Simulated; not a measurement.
# In2Ca4Al2, r2SCAN: a self-consistent calculation at fixed positions

Program: an electronic-structure code (development build), plane waves with its own PAW datasets. The cell is a known structure type with other elements put in, at an estimated volume, with no exact symmetry. It was generated, and needn't be a real material.

## Input

Lengths are in Å, energies in eV and positions fractional. Keys for the starting density, mixing and convergence are left out.

```yaml
crystal:
  lattice:
    - [3.67389619, 0.02139063, 0.06868163]
    - [1.77576647, -10.30551393, 0.18379703]
    - [-0.0966243, 0.0735152, -5.06618832]
  atoms:
    - { symbol: In, position: [0.021117, 0.92185, 0.744502] }
    - { symbol: In, position: [0.97425, 0.087632, 0.243192] }
    - { symbol: Ca, position: [0.219017, 0.561766, 0.739923] }
    - { symbol: Ca, position: [0.761145, 0.434612, 0.244487] }
    - { symbol: Al, position: [0.812711, 0.395422, 0.761624] }
    - { symbol: Al, position: [0.200822, 0.598709, 0.250964] }
    - { symbol: Ca, position: [0.386008, 0.239393, 0.750497] }
    - { symbol: Ca, position: [0.627177, 0.758231, 0.249197] }
kpoints:
  mp_grid: { grid: [5, 2, 4], shift: [0.5, 0.0, 0.5] }
magnetization:
  spin_polarized: false
scf:
  occupations: { method: fermi_dirac, width: 0.0279 }
  lower_state_search: "off"
hamiltonian:
  pseudopotentials: { kind: paw }
  xc: r2scan
basis:
  ecutwfc: 500
```

## Result

- Free energy: -19583.0084 eV per cell, -2447.8761 eV per atom (its zero depends on the PAW datasets)
- Energy extrapolated to zero smearing: -19582.9987 eV per cell
- Valence electrons: 72
- k-points at the start of the run: 20
- Spin: not polarised

Electrons near each atom are the smooth valence density's integral over a sphere (radii in Å: In 1.40, Ca 1.40, Al 1.40). The spheres may overlap, only waves up to 11 Å⁻¹ are summed, and the values aren't ionic charges.

| Atom | Electrons |
|---|---|
| In 1 | 11.37 |
| In 2 | 11.38 |
| Ca 3 | 8.94 |
| Ca 4 | 8.96 |
| Al 5 | 2.57 |
| Al 6 | 2.57 |
| Ca 7 | 8.70 |
| Ca 8 | 8.67 |

Long-wave Fourier components of the smooth valence density, as its integral over the cell times exp(-iG·r), in electrons:

| h k l | d, Å | Re | Im |
|---|---|---|---|
| 0 1 0 | 10.312 | 0.84 | -0.91 |
| 0 2 0 | 5.156 | 7.26 | -0.58 |
| 0 0 1 | 5.062 | 0.05 | -0.01 |
| 0 1 -1 | 4.598 | -0.78 | -1.16 |
| 0 1 1 | 4.492 | 1.06 | -0.35 |
| 0 2 -1 | 3.666 | 6.24 | -1.09 |
| 1 0 0 | 3.623 | 10.5 | 0.70 |
| 1 1 0 | 3.607 | 11.0 | 0.29 |
| 0 2 1 | 3.560 | -6.35 | 0.99 |
| 0 3 0 | 3.438 | -6.06 | -0.17 |
| 1 -1 0 | 3.256 | 13.0 | -0.02 |
| 1 2 0 | 3.222 | 9.14 | -1.24 |
| 1 1 -1 | 2.998 | 23.1 | -0.33 |
| 1 0 -1 | 2.992 | -20.0 | 0.25 |

This state isn't known to be the ground state.
